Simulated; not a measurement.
# Cu2P2O7, r2SCAN: a self-consistent calculation at fixed positions

Program: an electronic-structure code (development build), plane waves with its own PAW datasets. The cell is a known structure type with other elements put in, at an estimated volume. It was generated, and needn't be a real material.

## Input

Lengths are in Å, energies in eV and positions fractional. Keys for the starting density, mixing and convergence are left out.

```yaml
crystal:
  lattice:
    - [3.474337, 4.051378, 0.0]
    - [3.474337, -4.051378, 0.0]
    - [1.645385, 0.0, -4.470568]
  atoms:
    - { symbol: Cu, position: [0.314, 0.686, 0.5] }
    - { symbol: Cu, position: [0.686, 0.314, 0.5] }
    - { symbol: P, position: [0.204, 0.204, 0.095] }
    - { symbol: P, position: [0.796, 0.796, 0.905] }
    - { symbol: O, position: [0.0, 0.0, 0.0] }
    - { symbol: O, position: [0.397, 0.397, 0.762] }
    - { symbol: O, position: [0.603, 0.603, 0.238] }
    - { symbol: O, position: [0.39, 0.06, 0.303] }
    - { symbol: O, position: [0.94, 0.61, 0.697] }
    - { symbol: O, position: [0.61, 0.94, 0.697] }
    - { symbol: O, position: [0.06, 0.39, 0.303] }
kpoints:
  mp_grid: { grid: [4, 4, 4], shift: [0.0, 0.0, 0.5] }
magnetization:
  spin_polarized: false
scf:
  occupations: { method: fermi_dirac }
  lower_state_search: "off"
hamiltonian:
  pseudopotentials: { kind: paw }
  xc: r2scan
basis:
  ecutwfc: 500
```

## Result

- Free energy: -18758.1392 eV per cell, -1705.2854 eV per atom (its zero depends on the PAW datasets)
- Energy extrapolated to zero smearing: -18758.0586 eV per cell
- Valence electrons: 90
- k-points at the start of the run: 20
- Spin: not polarised

Electrons near each atom are the smooth valence density's integral over a sphere (radii in Å: Cu 1.40, P 1.39, O 0.95). The spheres may overlap, only waves up to 11 Å⁻¹ are summed, and the values aren't ionic charges.

| Atom | Electrons |
|---|---|
| Cu 1 | 19.01 |
| Cu 2 | 19.01 |
| P 3 | 7.13 |
| P 4 | 7.13 |
| O 5 | 5.97 |
| O 6 | 5.81 |
| O 7 | 5.81 |
| O 8 | 5.72 |
| O 9 | 5.72 |
| O 10 | 5.72 |
| O 11 | 5.72 |

Long-wave Fourier components of the smooth valence density, as its integral over the cell times exp(-iG·r), in electrons:

| h k l | d, Å | Re | Im |
|---|---|---|---|
| 0 1 0 | 5.080 | -13.1 | 0.00 |
| 1 0 0 | 5.080 | -13.1 | 0.00 |
| 0 0 1 | 4.471 | -29.3 | 0.00 |
| 1 -1 0 | 4.051 | -12.0 | 0.00 |
| 0 1 1 | 3.920 | 11.3 | 0.00 |
| 1 0 1 | 3.920 | 11.3 | 0.00 |
| 1 1 0 | 3.260 | 16.3 | 0.00 |
| 1 1 1 | 3.216 | -36.7 | 0.00 |
| 1 -1 1 | 3.002 | 30.2 | 0.00 |
| 1 -1 -1 | 3.002 | 30.2 | 0.00 |
| 0 1 -1 | 2.982 | 19.9 | 0.00 |
| 1 0 -1 | 2.982 | 19.9 | 0.00 |
| 0 2 0 | 2.540 | -6.90 | 0.00 |
| 2 0 0 | 2.540 | -6.90 | 0.00 |

This state isn't known to be the ground state.
